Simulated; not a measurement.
# Li6P2O8, PBE: a self-consistent calculation at fixed positions

Program: an electronic-structure code (development build), plane waves with its own PAW datasets. The cell is disordered. It was generated, and needn't be a real material.

## Input

Lengths are in Å, energies in eV and positions fractional. Keys for the starting density, mixing and convergence are left out.

```yaml
crystal:
  lattice:
    - [4.942863, -0.843968, -1.0208]
    - [-0.582293, 5.666133, -0.810112]
    - [-0.527143, -0.702288, 6.675802]
  atoms:
    - { symbol: Li, position: [0.792323, 0.426381, 0.046813] }
    - { symbol: Li, position: [0.526065, 0.056775, 0.590065] }
    - { symbol: Li, position: [0.620011, 0.796523, 0.233571] }
    - { symbol: Li, position: [0.011955, 0.959447, 0.620346] }
    - { symbol: Li, position: [0.799568, 0.954223, 0.938735] }
    - { symbol: Li, position: [0.251161, 0.57931, 0.518981] }
    - { symbol: P, position: [0.136638, 0.862063, 0.230925] }
    - { symbol: P, position: [0.113345, 0.692349, 0.864053] }
    - { symbol: O, position: [0.135961, 0.235673, 0.238787] }
    - { symbol: O, position: [0.245816, 0.451999, 0.098729] }
    - { symbol: O, position: [0.908325, 0.317989, 0.577233] }
    - { symbol: O, position: [0.62084, 0.471698, 0.712268] }
    - { symbol: O, position: [0.416352, 0.080962, 0.893654] }
    - { symbol: O, position: [0.451551, 0.250137, 0.164663] }
    - { symbol: O, position: [0.381379, 0.47109, 0.879327] }
    - { symbol: O, position: [0.789647, 0.211275, 0.282333] }
kpoints:
  mp_grid: { grid: [4, 4, 3], shift: [0.5, 0.0, 0.5] }
magnetization:
  spin_polarized: false
scf:
  occupations: { method: fermi_dirac }
  lower_state_search: "off"
hamiltonian:
  pseudopotentials: { kind: paw }
  xc: pbe
basis:
  ecutwfc: 420
```

## Result

- Free energy: -7259.8605 eV per cell, -453.7413 eV per atom (its zero depends on the PAW datasets)
- Energy extrapolated to zero smearing: -7259.7673 eV per cell
- Valence electrons: 76
- k-points at the start of the run: 24
- Spin: not polarised

Electrons near each atom are the smooth valence density's integral over a sphere (radii in Å: Li 1.40, P 1.39, O 0.95). The spheres may overlap, only waves up to 11 Å⁻¹ are summed, and the values aren't ionic charges.

| Atom | Electrons |
|---|---|
| Li 1 | 3.04 |
| Li 2 | 2.84 |
| Li 3 | 2.81 |
| Li 4 | 2.69 |
| Li 5 | 2.81 |
| Li 6 | 2.72 |
| P 7 | 4.46 |
| P 8 | 4.30 |
| O 9 | 5.44 |
| O 10 | 5.45 |
| O 11 | 5.38 |
| O 12 | 5.38 |
| O 13 | 5.45 |
| O 14 | 5.37 |
| O 15 | 5.41 |
| O 16 | 5.38 |

Long-wave Fourier components of the smooth valence density, as its integral over the cell times exp(-iG·r), in electrons:

| h k l | d, Å | Re | Im |
|---|---|---|---|
| 0 0 1 | 6.183 | 10.4 | -3.54 |
| 0 1 0 | 5.316 | -7.34 | -18.5 |
| 0 1 -1 | 4.849 | 5.37 | 5.45 |
| 1 0 0 | 4.701 | -3.86 | -6.13 |
| 1 0 -1 | 4.527 | -5.33 | -3.68 |
| 1 -1 0 | 4.235 | -0.47 | 0.78 |
| 1 -1 -1 | 3.573 | -0.40 | -2.68 |
| 0 1 1 | 3.523 | -9.91 | -4.79 |
| 1 -1 1 | 3.420 | 13.4 | -3.67 |
| 1 1 -1 | 3.332 | -6.78 | 6.90 |
| 1 0 1 | 3.261 | -10.8 | -13.2 |
| 0 1 -2 | 3.131 | 4.75 | -1.13 |
| 0 0 2 | 3.091 | -7.67 | -6.76 |
| 1 0 -2 | 3.091 | 0.48 | 1.83 |

This state isn't known to be the ground state.
